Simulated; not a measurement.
# Co8Sc4Sn4, PBE: a self-consistent calculation at fixed positions

Program: an electronic-structure code (development build), plane waves with its own PAW datasets. The cell is strained, with displaced atoms. It was generated, and needn't be a real material.

## Input

Lengths are in Å, energies in eV and positions fractional. Keys for the starting density, mixing and convergence are left out.

```yaml
crystal:
  lattice:
    - [-6.183129, 0.04951, 0.045913]
    - [-0.045913, -0.00976, 6.178497]
    - [3.019099, 6.119077, 3.056532]
  atoms:
    - { symbol: Co, position: [0.935471, 0.117423, 0.280913] }
    - { symbol: Co, position: [0.412468, 0.591309, 0.24958] }
    - { symbol: Co, position: [0.668427, 0.909579, 0.773221] }
    - { symbol: Co, position: [0.068355, 0.353078, 0.667491] }
    - { symbol: Co, position: [0.609624, 0.341988, 0.725591] }
    - { symbol: Co, position: [0.128097, 0.885341, 0.717063] }
    - { symbol: Co, position: [0.855865, 0.648208, 0.250889] }
    - { symbol: Co, position: [0.331135, 0.121204, 0.233956] }
    - { symbol: Sc, position: [0.677067, 0.237271, 0.44246] }
    - { symbol: Sc, position: [0.238058, 0.751596, 0.493665] }
    - { symbol: Sc, position: [0.918656, 0.50743, 0.974878] }
    - { symbol: Sc, position: [0.509484, 0.006295, 0.978878] }
    - { symbol: Sn, position: [0.945219, 0.979262, 0.978307] }
    - { symbol: Sn, position: [0.522284, 0.501168, 0.998828] }
    - { symbol: Sn, position: [0.69492, 0.773553, 0.492022] }
    - { symbol: Sn, position: [0.258516, 0.176737, 0.568746] }
kpoints:
  mp_grid: { grid: [3, 3, 3], shift: [0.0, 0.5, 0.5] }
magnetization:
  spin_polarized: false
scf:
  occupations: { method: fermi_dirac }
  lower_state_search: "off"
hamiltonian:
  pseudopotentials: { kind: paw }
  xc: pbe
basis:
  ecutwfc: 420
```

## Result

- Free energy: -73644.3315 eV per cell, -4602.7707 eV per atom (its zero depends on the PAW datasets)
- Energy extrapolated to zero smearing: -73644.0808 eV per cell
- Valence electrons: 236
- k-points at the start of the run: 14
- Spin: not polarised

Electrons near each atom are the smooth valence density's integral over a sphere (radii in Å: Co 1.39, Sc 1.40, Sn 1.40). The spheres may overlap, only waves up to 11 Å⁻¹ are summed, and the values aren't ionic charges.

| Atom | Electrons |
|---|---|
| Co 1 | 16.92 |
| Co 2 | 16.77 |
| Co 3 | 17.82 |
| Co 4 | 16.97 |
| Co 5 | 17.02 |
| Co 6 | 17.21 |
| Co 7 | 16.86 |
| Co 8 | 16.78 |
| Sc 9 | 10.25 |
| Sc 10 | 9.97 |
| Sc 11 | 9.93 |
| Sc 12 | 10.11 |
| Sn 13 | 13.05 |
| Sn 14 | 12.56 |
| Sn 15 | 12.58 |
| Sn 16 | 13.38 |

Long-wave Fourier components of the smooth valence density, as the integral over the cell of the density times exp(-iG·r), in electrons:

| h k l | d, Å | Re | Im |
|---|---|---|---|
| 0 0 1 | 6.148 | -11.3 | 2.83 |
| 1 0 0 | 5.559 | -1.42 | 11.4 |
| 0 1 0 | 5.528 | 15.0 | -4.31 |
| 0 1 1 | 5.513 | 4.16 | 17.9 |
| 1 0 -1 | 5.488 | -3.02 | 11.4 |
| 1 1 0 | 4.403 | 2.13 | -7.07 |
| 1 -1 -1 | 4.338 | 2.86 | 13.3 |
| 1 1 1 | 3.595 | -6.15 | 3.50 |
| 1 -1 0 | 3.567 | 22.8 | -8.39 |
| 1 1 -1 | 3.564 | 12.8 | 8.09 |
| 1 -1 -2 | 3.522 | 0.40 | 11.1 |
| 1 0 1 | 3.442 | -9.56 | 14.7 |
| 0 1 -1 | 3.421 | -8.00 | -2.81 |
| 0 1 2 | 3.410 | -17.3 | 16.8 |

This state isn't known to be the ground state. Spin polarisation was switched off, and a magnetic state may lie much lower.
